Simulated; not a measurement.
# S2Re2Br6, PBE: a self-consistent calculation at fixed positions

Program: an electronic-structure code (development build), plane waves with its own PAW datasets. The cell is a known structure type with other elements put in, at an estimated volume. It was generated, and needn't be a real material.

## Input

Lengths are in Å, energies in eV and positions fractional. Keys for the starting density, mixing and convergence are left out.

```yaml
crystal:
  lattice:
    - [0.0, 3.853576, 0.0]
    - [8.41744, -1.926788, 0.0]
    - [3.730432, 0.0, -8.51028]
  atoms:
    - { symbol: S, position: [0.731, 0.462, 0.579] }
    - { symbol: S, position: [0.269, 0.538, 0.421] }
    - { symbol: Re, position: [0.196, 0.392, 0.6849] }
    - { symbol: Re, position: [0.804, 0.608, 0.3151] }
    - { symbol: Br, position: [0.33, 0.66, 0.7505] }
    - { symbol: Br, position: [0.67, 0.34, 0.2495] }
    - { symbol: Br, position: [0.6169, 0.2338, 0.9341] }
    - { symbol: Br, position: [0.3831, 0.7662, 0.0659] }
    - { symbol: Br, position: [0.0479, 0.0958, 0.6497] }
    - { symbol: Br, position: [0.9521, 0.9042, 0.3503] }
kpoints:
  mp_grid: { grid: [5, 3, 2], shift: [0.5, 0.0, 0.0] }
magnetization:
  spin_polarized: false
scf:
  occupations: { method: gaussian, width: 0.0124 }
  lower_state_search: "off"
hamiltonian:
  pseudopotentials: { kind: paw }
  xc: pbe
basis:
  ecutwfc: 420
```

## Result

- Free energy: -40238.2931 eV per cell, -4023.8293 eV per atom (its zero depends on the PAW datasets)
- Energy extrapolated to zero smearing: -40238.2916 eV per cell
- Valence electrons: 84
- k-points at the start of the run: 16
- Spin: not polarised

Electrons near each atom are the smooth valence density's integral over a sphere (radii in Å: S 1.32, Re 1.40, Br 1.40). The spheres may overlap, only waves up to 11 Å⁻¹ are summed, and the values aren't ionic charges.

| Atom | Electrons |
|---|---|
| S 1 | 6.25 |
| S 2 | 6.25 |
| Re 3 | 14.04 |
| Re 4 | 14.04 |
| Br 5 | 6.00 |
| Br 6 | 6.00 |
| Br 7 | 5.93 |
| Br 8 | 5.93 |
| Br 9 | 5.97 |
| Br 10 | 5.97 |

Long-wave Fourier components of the smooth valence density, as its integral over the cell times exp(-iG·r), in electrons:

| h k l | d, Å | Re | Im |
|---|---|---|---|
| 0 0 1 | 8.510 | -16.3 | 0.00 |
| 0 1 0 | 7.709 | -26.2 | 0.00 |
| 0 1 1 | 7.373 | 28.7 | 0.00 |
| 0 1 -1 | 4.830 | -3.82 | 0.00 |
| 0 1 2 | 4.585 | 0.63 | 0.00 |
| 0 0 2 | 4.255 | -16.0 | 0.00 |
| 0 2 1 | 4.202 | -22.5 | 0.00 |
| 0 2 0 | 3.855 | 2.40 | 0.00 |
| 1 -1 0 | 3.739 | 3.64 | 0.00 |
| 1 0 0 | 3.739 | 3.64 | 0.00 |
| 0 2 2 | 3.687 | 8.73 | 0.00 |
| 1 0 1 | 3.553 | 8.60 | 0.00 |
| 1 -1 -1 | 3.553 | 8.60 | 0.00 |
| 1 0 -1 | 3.306 | -28.2 | 0.00 |

This state isn't known to be the ground state.
